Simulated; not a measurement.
# Zn2CaSb2, HSE06: a self-consistent calculation at fixed positions

Program: an electronic-structure code (development build), plane waves with its own PAW datasets. The cell is strained, with displaced atoms. It was generated, and needn't be a real material.

## Input

Lengths are in Å, energies in eV and positions fractional. Keys for the starting density, mixing and convergence are left out.

```yaml
crystal:
  lattice:
    - [4.516612, 0.009288, 0.00257]
    - [-2.250262, 3.929143, 0.012865]
    - [0.00432, 0.027461, 7.657115]
  atoms:
    - { symbol: Zn, position: [0.336056, 0.687355, 0.641455] }
    - { symbol: Zn, position: [0.648062, 0.320117, 0.360274] }
    - { symbol: Ca, position: [0.981725, 0.957089, 0.001761] }
    - { symbol: Sb, position: [0.342654, 0.659035, 0.260619] }
    - { symbol: Sb, position: [0.696374, 0.371176, 0.74673] }
kpoints:
  mp_grid: { grid: [3, 3, 1], shift: [0, 0, 0] }
magnetization:
  spin_polarized: false
scf:
  occupations: { method: fermi_dirac, width: 0.079 }
hamiltonian:
  pseudopotentials: { kind: paw }
  xc: hse06
basis:
  ecutwfc: 420
```

## Result

The hybrid ran on the mesh above. Its free energy and density were then corrected to a 5×5×3 mesh, by adding the change that a PBE run showed between the two meshes.

- Free energy: -21435.5739 eV per cell, -4287.1148 eV per atom (its zero depends on the PAW datasets)
- Valence electrons: 64
- k-points at the start of the run: 5
- Spin: not polarised

Electrons near each atom are the smooth valence density's integral over a sphere (radii in Å: Zn 1.40, Ca 1.40, Sb 1.40). The spheres may overlap, only waves up to 11 Å⁻¹ are summed, and the values aren't ionic charges.

| Atom | Electrons |
|---|---|
| Zn 1 | 11.05 |
| Zn 2 | 11.05 |
| Ca 3 | 8.34 |
| Sb 4 | 13.24 |
| Sb 5 | 13.24 |

Long-wave Fourier components of the smooth valence density, as its integral over the cell times exp(-iG·r), in electrons:

| h k l | d, Å | Re | Im |
|---|---|---|---|
| 0 0 1 | 7.657 | -6.60 | 0.02 |
| 0 1 0 | 3.934 | -14.6 | 3.28 |
| 1 0 0 | 3.924 | -13.5 | 1.45 |
| 1 -1 0 | 3.910 | -12.8 | -1.52 |
| 0 0 2 | 3.829 | -18.3 | 0.87 |
| 0 1 1 | 3.509 | 14.0 | -0.08 |
| 1 0 1 | 3.499 | 6.78 | 4.04 |
| 0 1 -1 | 3.489 | 8.25 | 2.53 |
| 1 -1 -1 | 3.486 | 6.32 | 0.59 |
| 1 0 -1 | 3.486 | 19.1 | -1.31 |
| 1 -1 1 | 3.479 | 18.7 | -2.35 |
| 0 1 2 | 2.753 | 29.6 | -0.57 |
| 1 0 2 | 2.747 | 2.25 | -1.41 |
| 1 -1 -2 | 2.739 | 1.84 | -1.52 |

This state isn't known to be the ground state.
